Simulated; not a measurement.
# BaCoN3, HSE06: a self-consistent calculation at fixed positions

Program: an electronic-structure code (development build), plane waves with its own PAW datasets. The cell is a known structure type with other elements put in, at an estimated volume. It was generated, and needn't be a real material.

## Input

Lengths are in Å, energies in eV and positions fractional. Keys for the starting density, mixing and convergence are left out.

```yaml
crystal:
  lattice:
    - [3.93483975, 0.0, 0.0]
    - [0.0, 3.93483975, 0.0]
    - [0.0, 0.0, 3.93483975]
  atoms:
    - { symbol: Ba, position: [0.5, 0.5, 0.5] }
    - { symbol: Co, position: [0.0, 0.0, 0.0], spin: 3.0 }
    - { symbol: "N", position: [0.0, 0.0, 0.5] }
    - { symbol: "N", position: [0.5, 0.0, 0.0] }
    - { symbol: "N", position: [0.0, 0.5, 0.0] }
kpoints:
  mp_grid: { grid: [3, 3, 3], shift: [0, 0, 0] }
magnetization:
  spin_polarized: true
scf:
  occupations: { method: fermi_dirac }
hamiltonian:
  pseudopotentials: { kind: paw }
  xc: hse06
basis:
  ecutwfc: 420
```

## Result

The hybrid ran on the mesh above. Its free energy and density were then corrected to a 5×5×5 mesh, by adding the change that a PBE run showed between the two meshes.

- Free energy: -12226.3212 eV per cell, -2445.2642 eV per atom (its zero depends on the PAW datasets)
- Valence electrons: 42
- k-points at the start of the run: 4
- Spin: collinear
- Total spin moment of the cell: about 5.4 μB

Electrons near each atom are the smooth valence density's integral over a sphere (radii in Å: Ba 1.40, Co 1.39, N 1.02). The spheres may overlap, only waves up to 11 Å⁻¹ are summed, and the values aren't ionic charges. The spin moments are the program's own, from other spheres that don't overlap.

| Atom | Electrons | Spin moment, μB |
|---|---|---|
| Ba 1 | 7.49 | 0.08 |
| Co 2 | 17.57 | 2.30 |
| N 3 | 4.64 | 0.94 |
| N 4 | 4.64 | 0.94 |
| N 5 | 4.64 | 0.94 |

Long-wave Fourier components of the smooth valence density, as its integral over the cell times exp(-iG·r), in electrons:

| h k l | d, Å | Re | Im |
|---|---|---|---|
| 0 0 1 | 3.935 | 12.7 | 0.00 |
| 0 1 0 | 3.935 | 12.7 | 0.00 |
| 1 0 0 | 3.935 | 12.7 | 0.00 |
| 0 1 1 | 2.782 | 11.7 | 0.00 |
| 0 1 -1 | 2.782 | 11.7 | 0.00 |
| 1 0 1 | 2.782 | 11.7 | 0.00 |
| 1 0 -1 | 2.782 | 11.7 | 0.00 |
| 1 1 0 | 2.782 | 11.7 | 0.00 |
| 1 -1 0 | 2.782 | 11.7 | 0.00 |
| 1 1 1 | 2.272 | 1.41 | 0.00 |
| 1 1 -1 | 2.272 | 1.41 | 0.00 |
| 1 -1 1 | 2.272 | 1.41 | 0.00 |
| 1 -1 -1 | 2.272 | 1.41 | 0.00 |
| 0 0 2 | 1.967 | 16.0 | 0.00 |

This state isn't known to be the ground state. A hybrid can settle in a wrong state on a partly filled d or f shell, so these values are doubtful.
